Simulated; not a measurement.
# Se2O4Yb4, PBE: a self-consistent calculation at fixed positions

Program: an electronic-structure code (development build), plane waves with its own PAW datasets. The cell is strained, with displaced atoms. It was generated, and needn't be a real material.

## Input

Lengths are in Å, energies in eV and positions fractional. Keys for the starting density, mixing and convergence are left out.

```yaml
crystal:
  lattice:
    - [5.688963, 3.260182, 0.022114]
    - [-1.935542, 3.328115, -0.013268]
    - [1.908212, 3.285055, 6.76763]
  atoms:
    - { symbol: Se, position: [0.989049, 0.981383, 0.001293] }
    - { symbol: Se, position: [0.500362, 0.520622, 0.006977] }
    - { symbol: O, position: [0.356884, 0.68076, 0.616635] }
    - { symbol: O, position: [0.863239, 0.205322, 0.608774] }
    - { symbol: O, position: [0.135637, 0.825371, 0.39791] }
    - { symbol: O, position: [0.641609, 0.317234, 0.372763] }
    - { symbol: Yb, position: [0.008212, 0.352911, 0.295287] }
    - { symbol: Yb, position: [0.528191, 0.85865, 0.288679] }
    - { symbol: Yb, position: [0.490033, 0.139066, 0.711645] }
    - { symbol: Yb, position: [0.972986, 0.649249, 0.710348] }
kpoints:
  mp_grid: { grid: [3, 5, 3], shift: [0.5, 0.0, 0.0] }
magnetization:
  spin_polarized: false
scf:
  occupations: { method: fermi_dirac }
  lower_state_search: "off"
hamiltonian:
  pseudopotentials: { kind: paw }
  xc: pbe
basis:
  ecutwfc: 420
```

## Result

- Free energy: -68403.0450 eV per cell, -6840.3045 eV per atom (its zero depends on the PAW datasets)
- Energy extrapolated to zero smearing: -68402.6198 eV per cell
- Valence electrons: 152
- k-points at the start of the run: 23
- Spin: not polarised

Electrons near each atom are the smooth valence density's integral over a sphere (radii in Å: Se 1.40, O 0.95, Yb 1.40). The spheres may overlap, only waves up to 11 Å⁻¹ are summed, and the values aren't ionic charges.

| Atom | Electrons |
|---|---|
| Se 1 | 15.11 |
| Se 2 | 15.12 |
| O 3 | 5.67 |
| O 4 | 5.73 |
| O 5 | 5.69 |
| O 6 | 5.71 |
| Yb 7 | 22.16 |
| Yb 8 | 22.14 |
| Yb 9 | 22.07 |
| Yb 10 | 22.16 |

Long-wave Fourier components of the smooth valence density, as its integral over the cell times exp(-iG·r), in electrons:

| h k l | d, Å | Re | Im |
|---|---|---|---|
| 0 0 1 | 6.763 | -9.82 | -0.64 |
| 1 0 1 | 5.916 | -0.52 | 0.66 |
| 1 0 0 | 5.885 | 0.34 | 5.89 |
| 1 0 2 | 3.727 | 1.78 | -1.66 |
| 0 1 0 | 3.710 | 0.94 | 2.97 |
| 1 0 -1 | 3.704 | -2.69 | -0.19 |
| 0 1 1 | 3.696 | -1.15 | 3.69 |
| 0 0 2 | 3.381 | -34.8 | -0.17 |
| 1 -1 0 | 3.329 | -21.9 | 0.53 |
| 1 1 1 | 3.311 | -22.8 | 0.64 |
| 2 0 1 | 3.278 | -18.8 | 1.00 |
| 1 -1 1 | 2.998 | 79.9 | -0.42 |
| 1 1 0 | 2.977 | -6.96 | -0.10 |
| 1 -1 -1 | 2.976 | -6.75 | 1.65 |

This state isn't known to be the ground state.
